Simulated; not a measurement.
# Y2O4Cu2, a composed functional +U: a self-consistent calculation at fixed positions

Program: an electronic-structure code (development build), plane waves with its own PAW datasets. The cell is a slab in vacuum. It was generated, and needn't be a real material.

## Input

Lengths are in Å, energies in eV and positions fractional. Keys for the starting density, mixing and convergence are left out.

```yaml
crystal:
  lattice:
    - [3.473994, 0.0, 0.0]
    - [1.654171, 3.015008, 0.0]
    - [0.0, 0.0, 26.64188873]
  atoms:
    - { symbol: "Y", position: [0.878658, 0.038166, 0.57191382], spin: 0.0 }
    - { symbol: "Y", position: [0.912262, 0.027254, 0.35667065], spin: 0.0 }
    - { symbol: O, position: [0.221938, 0.316621, 0.60957182], spin: 0.0 }
    - { symbol: O, position: [0.586145, 0.692242, 0.40116508], spin: 0.0 }
    - { symbol: O, position: [0.336509, 0.34307, 0.31904645], spin: 0.0 }
    - { symbol: O, position: [0.535648, 0.693005, 0.53030596], spin: 0.0 }
    - { symbol: Cu, position: [0.156729, 0.350419, 0.68095355], spin: 1.0 }
    - { symbol: Cu, position: [0.591854, 0.628821, 0.46982317], spin: -1.0 }
kpoints:
  mp_grid: { grid: [6, 6, 1], shift: [0.5, 0.0, 0.0] }
magnetization:
  spin_polarized: true
scf:
  occupations: { method: fermi_dirac }
hamiltonian:
  pseudopotentials: { kind: paw }
  xc: { exchange: r2scan, correlation: pbe }
  hubbard:
    projectors: atomic
    sites: [{ species: Cu, l: d, u: 7.25, j: 0.56 }]
efield:
  axis: 3
  dipole_correction: true
  amplitude: -0.156
basis:
  ecutwfc: 500
```

## Result

- Free energy: -23259.1324 eV per cell, -2907.3916 eV per atom (its zero depends on the PAW datasets)
- Energy extrapolated to zero smearing: -23259.0815 eV per cell
- Valence electrons: 84
- k-points at the start of the run: 18
- Spin: collinear
- Total spin moment of the cell: about -0.5 μB

Electrons near each atom are the smooth valence density's integral over a sphere (radii in Å: Y 1.40, O 0.95, Cu 1.40). The spheres may overlap, only waves up to 11 Å⁻¹ are summed, and the values aren't ionic charges. The spin moments are the program's own, from other spheres that don't overlap.

| Atom | Electrons | Spin moment, μB |
|---|---|---|
| Y 1 | 9.07 | 0.00 |
| Y 2 | 9.09 | 0.00 |
| O 3 | 5.80 | 0.00 |
| O 4 | 5.74 | -0.10 |
| O 5 | 5.68 | -0.29 |
| O 6 | 5.93 | -0.01 |
| Cu 7 | 18.25 | 0.00 |
| Cu 8 | 19.65 | -0.05 |

Long-wave Fourier components of the smooth valence density, as its integral over the cell times exp(-iG·r), in electrons:

| h k l | d, Å | Re | Im |
|---|---|---|---|
| 0 0 1 | 26.642 | -60.9 | 5.84 |
| 0 0 2 | 13.321 | 14.1 | -3.25 |
| 0 0 3 | 8.881 | 14.2 | -5.04 |
| 0 0 4 | 6.660 | -6.85 | 8.73 |
| 0 0 5 | 5.328 | -14.2 | -3.50 |
| 0 0 6 | 4.440 | 18.6 | -2.86 |
| 0 0 7 | 3.806 | -1.59 | -0.27 |
| 0 0 8 | 3.330 | -14.9 | 13.1 |
| 1 0 0 | 3.046 | -5.85 | -2.89 |
| 1 0 1 | 3.026 | 24.0 | 6.47 |
| 1 0 -1 | 3.026 | -3.26 | -17.4 |
| 0 1 0 | 3.015 | -16.0 | -2.85 |
| 0 1 1 | 2.996 | 24.4 | -12.5 |
| 0 1 -1 | 2.996 | -2.31 | -0.55 |

This state isn't known to be the ground state.
